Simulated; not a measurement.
# As2CaZn2, a composed functional: a self-consistent calculation at fixed positions

Program: an electronic-structure code (development build), plane waves with its own PAW datasets. The cell is strained, with displaced atoms. It was generated, and needn't be a real material.

## Input

Lengths are in Å, energies in eV and positions fractional. Keys for the starting density, mixing and convergence are left out.

```yaml
crystal:
  lattice:
    - [4.182079, 0.013297, -0.018218]
    - [-2.079524, 3.691974, -0.089816]
    - [-0.030684, -0.192394, 6.871385]
  atoms:
    - { symbol: As, position: [0.321969, 0.646643, 0.251685] }
    - { symbol: As, position: [0.673291, 0.341227, 0.739019] }
    - { symbol: Ca, position: [0.004004, 0.004286, 0.99453] }
    - { symbol: Zn, position: [0.312028, 0.640819, 0.632465] }
    - { symbol: Zn, position: [0.671351, 0.346529, 0.380743] }
kpoints:
  mp_grid: { grid: [5, 5, 3], shift: [0.5, 0.5, 0.0] }
magnetization:
  spin_polarized: false
scf:
  occupations: { method: fermi_dirac }
  lower_state_search: "off"
hamiltonian:
  pseudopotentials: { kind: paw }
  xc: { exchange: { rpbe: 0.84, slater: 0.16 }, correlation: lyp }
basis:
  ecutwfc: 420
```

## Result

- Free energy: -18111.6748 eV per cell, -3622.3350 eV per atom (its zero depends on the PAW datasets)
- Energy extrapolated to zero smearing: -18111.6741 eV per cell
- Valence electrons: 64
- k-points at the start of the run: 38
- Spin: not polarised

Electrons near each atom are the smooth valence density's integral over a sphere (radii in Å: As 1.40, Ca 1.40, Zn 1.40). The spheres may overlap, only waves up to 11 Å⁻¹ are summed, and the values aren't ionic charges.

| Atom | Electrons |
|---|---|
| As 1 | 14.25 |
| As 2 | 14.32 |
| Ca 3 | 8.45 |
| Zn 4 | 11.30 |
| Zn 5 | 11.30 |

Long-wave Fourier components of the smooth valence density, as its integral over the cell times exp(-iG·r), in electrons:

| h k l | d, Å | Re | Im |
|---|---|---|---|
| 0 0 1 | 6.864 | -7.98 | 0.87 |
| 0 1 0 | 3.694 | -17.8 | -1.13 |
| 1 0 0 | 3.649 | -11.7 | -0.73 |
| 1 -1 0 | 3.630 | -12.9 | 0.16 |
| 0 0 2 | 3.432 | -15.9 | -0.82 |
| 0 1 -1 | 3.330 | 6.39 | 0.91 |
| 1 0 -1 | 3.269 | 19.5 | -1.20 |
| 1 -1 1 | 3.235 | 19.7 | 0.48 |
| 1 -1 -1 | 3.183 | 4.34 | 1.67 |
| 0 1 1 | 3.181 | 20.9 | 1.23 |
| 1 0 1 | 3.177 | 3.87 | -0.59 |
| 0 1 -2 | 2.586 | 4.33 | -2.21 |
| 1 0 -2 | 2.544 | 25.4 | 1.11 |
| 1 -1 2 | 2.518 | 25.4 | -0.35 |

This state isn't known to be the ground state.
